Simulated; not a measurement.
# LiSe, LDA: a self-consistent calculation at fixed positions

Program: an electronic-structure code (development build), plane waves with its own PAW datasets. The cell is a known structure type with other elements put in, then strained and with its atoms displaced. It was generated, and needn't be a real material.

## Input

Lengths are in Å, energies in eV and positions fractional. Keys for the starting density, mixing and convergence are left out.

```yaml
crystal:
  lattice:
    - [-0.021645, 2.614182, 2.55526]
    - [2.573284, -0.001989, 2.535603]
    - [2.536093, 2.557335, 0.035202]
  atoms:
    - { symbol: Li, position: [0.962789, 0.988289, 0.019525] }
    - { symbol: Se, position: [0.460978, 0.676474, 0.336661] }
kpoints:
  mp_grid: { grid: [6, 6, 6], shift: [0.0, 0.5, 0.5] }
magnetization:
  spin_polarized: false
scf:
  occupations: { method: fermi_dirac }
  lower_state_search: "off"
hamiltonian:
  pseudopotentials: { kind: paw }
  xc: lda
basis:
  ecutwfc: 420
```

## Result

- Free energy: -5585.5965 eV per cell, -2792.7983 eV per atom (its zero depends on the PAW datasets)
- Energy extrapolated to zero smearing: -5585.5682 eV per cell
- Valence electrons: 19
- k-points at the start of the run: 108
- Spin: not polarised

Electrons near each atom are the smooth valence density's integral over a sphere (radii in Å: Li 1.40, Se 1.40). The spheres may overlap, only waves up to 11 Å⁻¹ are summed, and the values aren't ionic charges.

| Atom | Electrons |
|---|---|
| Li 1 | 3.46 |
| Se 2 | 14.92 |

Long-wave Fourier components of the smooth valence density, as its integral over the cell times exp(-iG·r), in electrons:

| h k l | d, Å | Re | Im |
|---|---|---|---|
| 1 0 0 | 2.993 | -8.70 | -2.20 |
| 0 1 0 | 2.962 | -2.95 | 9.86 |
| 1 1 1 | 2.960 | -8.80 | -1.40 |
| 0 0 1 | 2.906 | -3.69 | -9.41 |
| 1 0 1 | 2.586 | 4.56 | 9.48 |
| 0 1 1 | 2.565 | 11.4 | -0.88 |
| 1 1 0 | 2.527 | 7.80 | -6.75 |
| 1 -1 0 | 1.842 | 2.93 | 7.20 |
| 2 1 1 | 1.827 | 7.67 | 3.33 |
| 1 2 1 | 1.806 | 5.44 | -5.32 |
| 1 1 2 | 1.800 | 3.99 | 6.57 |
| 1 0 -1 | 1.794 | 6.24 | -4.42 |
| 0 1 -1 | 1.788 | -2.38 | -5.59 |
| 2 0 1 | 1.573 | 0.84 | -5.47 |

This state isn't known to be the ground state.
